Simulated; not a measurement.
# LaO3, a composed functional: a self-consistent calculation at fixed positions

Program: an electronic-structure code (development build), plane waves with its own PAW datasets. The cell is a crystal's, with a point defect. It was generated, and needn't be a real material.

## Input

Lengths are in Å, energies in eV and positions fractional. Keys for the starting density, mixing and convergence are left out.

```yaml
crystal:
  lattice:
    - [3.875803, -0.020289, 0.097362]
    - [-0.020289, 3.826268, 0.006349]
    - [0.097362, 0.006349, 3.678763]
  atoms:
    - { symbol: La, position: [0.962311, 0.010248, 0.976096] }
    - { symbol: O, position: [0.502173, 0.458727, 0.01515] }
    - { symbol: O, position: [0.976765, 0.467965, 0.503004] }
    - { symbol: O, position: [0.520407, 0.040101, 0.554621] }
kpoints:
  mp_grid: { grid: [5, 5, 5], shift: [0.0, 0.0, 0.0] }
magnetization:
  spin_polarized: false
scf:
  occupations: { method: fermi_dirac }
  lower_state_search: "off"
hamiltonian:
  pseudopotentials: { kind: paw }
  xc: { exchange: slater, correlation: pbe }
basis:
  ecutwfc: 420
```

## Result

- Free energy: -7650.8316 eV per cell, -1912.7079 eV per atom (its zero depends on the PAW datasets)
- Energy extrapolated to zero smearing: -7650.7535 eV per cell
- Valence electrons: 29
- k-points at the start of the run: 63
- Spin: not polarised

Electrons near each atom are the smooth valence density's integral over a sphere (radii in Å: La 1.40, O 0.95). The spheres may overlap, only waves up to 11 Å⁻¹ are summed, and the values aren't ionic charges.

| Atom | Electrons |
|---|---|
| La 1 | 8.18 |
| O 2 | 5.26 |
| O 3 | 5.31 |
| O 4 | 5.32 |

Long-wave Fourier components of the smooth valence density, as its integral over the cell times exp(-iG·r), in electrons:

| h k l | d, Å | Re | Im |
|---|---|---|---|
| 1 0 0 | 3.872 | 0.60 | 2.78 |
| 0 1 0 | 3.826 | 0.79 | -3.86 |
| 0 0 1 | 3.675 | 0.69 | 2.09 |
| 1 0 1 | 2.737 | -1.29 | -0.62 |
| 1 -1 0 | 2.736 | -0.96 | -0.31 |
| 1 1 0 | 2.707 | -0.43 | 1.65 |
| 0 1 1 | 2.655 | -0.15 | 2.56 |
| 0 1 -1 | 2.646 | -0.66 | -1.58 |
| 1 0 -1 | 2.599 | -0.90 | 0.14 |
| 1 -1 1 | 2.231 | 11.4 | -1.31 |
| 1 1 1 | 2.221 | 10.8 | 0.01 |
| 1 -1 -1 | 2.160 | 11.0 | 0.99 |
| 1 1 -1 | 2.140 | 10.9 | 2.14 |
| 2 0 0 | 1.936 | 9.06 | 0.62 |

This state isn't known to be the ground state.
